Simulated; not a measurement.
# C2H6, B3LYP5: a self-consistent calculation at fixed positions

Program: an electronic-structure code (development build), plane waves with its own PAW datasets. The system is an isolated atom, molecule or cluster in a periodic box.

## Input

Lengths are in Å, energies in eV and positions fractional. Keys for the starting density, mixing and convergence are left out.

```yaml
crystal:
  lattice:
    - [12.722739, 0.0, 0.0]
    - [0.0, 12.131132, 0.0]
    - [0.0, 0.0, 12.153495]
  atoms:
    - { symbol: C, position: [0.442152603, 0.498293858, 0.486658539] }
    - { symbol: C, position: [0.558291027, 0.475462891, 0.500382978] }
    - { symbol: H, position: [0.418573582, 0.479790446, 0.412755071] }
    - { symbol: H, position: [0.394287462, 0.458524411, 0.545548655] }
    - { symbol: H, position: [0.429606194, 0.586484035, 0.497922998] }
    - { symbol: H, position: [0.575592458, 0.451352625, 0.587244929] }
    - { symbol: H, position: [0.588672076, 0.413515965, 0.447036557] }
    - { symbol: H, position: [0.605712538, 0.548959758, 0.482289891] }
kpoints:
  mp_grid: { grid: [1, 1, 1], shift: [0, 0, 0] }
magnetization:
  spin_polarized: false
scf:
  occupations: { method: fermi_dirac }
hamiltonian:
  pseudopotentials: { kind: paw }
  xc: b3lyp5
total_charge: -1
basis:
  ecutwfc: 420
```

## Result

- Free energy: -601.3266 eV per cell, -75.1658 eV per atom (its zero depends on the PAW datasets)
- Valence electrons: 15
- k-points at the start of the run: 1
- Spin: not polarised

Electrons near each atom are the smooth valence density's integral over a sphere (radii in Å: C 1.06, H 0.66). The spheres may overlap, only waves up to 11 Å⁻¹ are summed, and the values aren't ionic charges.

| Atom | Electrons |
|---|---|
| C 1 | 4.82 |
| C 2 | 4.64 |
| H 3 | 1.05 |
| H 4 | 0.93 |
| H 5 | 0.89 |
| H 6 | 0.85 |
| H 7 | 0.92 |
| H 8 | 0.88 |

Long-wave Fourier components of the smooth valence density, as its integral over the cell times exp(-iG·r), in electrons:

| h k l | d, Å | Re | Im |
|---|---|---|---|
| 1 0 0 | 12.723 | -12.2 | 0.08 |
| 0 0 1 | 12.153 | -13.2 | -0.48 |
| 0 1 0 | 12.131 | -13.1 | -1.01 |
| 1 0 1 | 8.788 | 11.4 | 0.34 |
| 1 0 -1 | 8.788 | 11.7 | -0.50 |
| 1 1 0 | 8.780 | 11.9 | 0.85 |
| 1 -1 0 | 8.780 | 11.1 | -0.91 |
| 0 1 1 | 8.586 | 12.4 | 1.31 |
| 0 1 -1 | 8.586 | 12.3 | 0.44 |
| 1 1 1 | 7.117 | -11.0 | -1.14 |
| 1 1 -1 | 7.117 | -11.4 | -0.34 |
| 1 -1 1 | 7.117 | -10.2 | 0.42 |
| 1 -1 -1 | 7.117 | -10.7 | 1.18 |
| 2 0 0 | 6.361 | 7.71 | -0.09 |

This state isn't known to be the ground state.
